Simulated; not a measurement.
# Ho4Ge8Ir4, PBE: a self-consistent calculation at fixed positions

Program: an electronic-structure code (development build), plane waves with its own PAW datasets. The cell is strained, with displaced atoms. It was generated, and needn't be a real material.

## Input

Lengths are in Å, energies in eV and positions fractional. Keys for the starting density, mixing and convergence are left out.

```yaml
crystal:
  lattice:
    - [-7.2e-05, 0.015618, 8.957379]
    - [4.282572, 0.01545, -3.5e-05]
    - [2.170416, 8.030772, -4.464556]
  atoms:
    - { symbol: Ho, position: [0.287021, 0.969597, 0.037895] }
    - { symbol: Ho, position: [0.745826, 0.009935, 0.990598] }
    - { symbol: Ge, position: [0.077451, 0.473117, 0.164634] }
    - { symbol: Ge, position: [0.902836, 0.57698, 0.824003] }
    - { symbol: Ge, position: [0.579463, 0.455866, 0.155429] }
    - { symbol: Ge, position: [0.42763, 0.576994, 0.842601] }
    - { symbol: Ho, position: [0.720721, 0.774397, 0.453435] }
    - { symbol: Ho, position: [0.233601, 0.201361, 0.544726] }
    - { symbol: Ge, position: [0.639663, 0.197155, 0.60163] }
    - { symbol: Ge, position: [0.064958, 0.801342, 0.42206] }
    - { symbol: Ge, position: [0.3707, 0.801586, 0.405607] }
    - { symbol: Ge, position: [0.964221, 0.124554, 0.612702] }
    - { symbol: Ir, position: [0.395526, 0.358177, 0.301727] }
    - { symbol: Ir, position: [0.096407, 0.667216, 0.691735] }
    - { symbol: Ir, position: [0.62016, 0.641601, 0.717984] }
    - { symbol: Ir, position: [0.908644, 0.398386, 0.276512] }
kpoints:
  mp_grid: { grid: [3, 4, 3], shift: [0.0, 0.5, 0.0] }
magnetization:
  spin_polarized: false
scf:
  occupations: { method: fermi_dirac }
  lower_state_search: "off"
hamiltonian:
  pseudopotentials: { kind: paw }
  xc: pbe
basis:
  ecutwfc: 420
```

## Result

- Free energy: -127375.8974 eV per cell, -7960.9936 eV per atom (its zero depends on the PAW datasets)
- Energy extrapolated to zero smearing: -127374.5190 eV per cell
- Valence electrons: 264
- k-points at the start of the run: 18
- Spin: not polarised

Electrons near each atom are the smooth valence density's integral over a sphere (radii in Å: Ho 1.40, Ge 1.40, Ir 1.40). The spheres may overlap, only waves up to 11 Å⁻¹ are summed, and the values aren't ionic charges.

| Atom | Electrons |
|---|---|
| Ho 1 | 18.91 |
| Ho 2 | 18.90 |
| Ge 3 | 13.34 |
| Ge 4 | 13.27 |
| Ge 5 | 13.07 |
| Ge 6 | 13.07 |
| Ho 7 | 19.14 |
| Ho 8 | 19.32 |
| Ge 9 | 13.36 |
| Ge 10 | 13.55 |
| Ge 11 | 13.35 |
| Ge 12 | 13.74 |
| Ir 13 | 16.27 |
| Ir 14 | 16.52 |
| Ir 15 | 16.40 |
| Ir 16 | 16.28 |

Long-wave Fourier components of the smooth valence density, as its integral over the cell times exp(-iG·r), in electrons:

| h k l | d, Å | Re | Im |
|---|---|---|---|
| 0 0 1 | 8.031 | -31.3 | -0.60 |
| 1 0 0 | 7.835 | 2.11 | 1.24 |
| 1 0 -1 | 7.811 | 2.96 | 2.49 |
| 1 0 1 | 4.603 | -24.5 | 9.72 |
| 1 0 -2 | 4.588 | -2.45 | 5.83 |
| 2 0 -1 | 4.479 | -26.5 | 19.4 |
| 0 1 1 | 4.145 | -22.3 | 5.59 |
| 0 1 0 | 4.130 | -16.2 | 14.4 |
| 0 0 2 | 4.015 | 9.29 | -9.83 |
| 2 0 0 | 3.917 | -9.46 | -5.84 |
| 2 0 -2 | 3.906 | -9.51 | -8.04 |
| 1 -1 -1 | 3.864 | -16.8 | -5.75 |
| 1 1 0 | 3.864 | -6.31 | -4.68 |
| 1 1 1 | 3.493 | 5.18 | 7.38 |

This state isn't known to be the ground state.
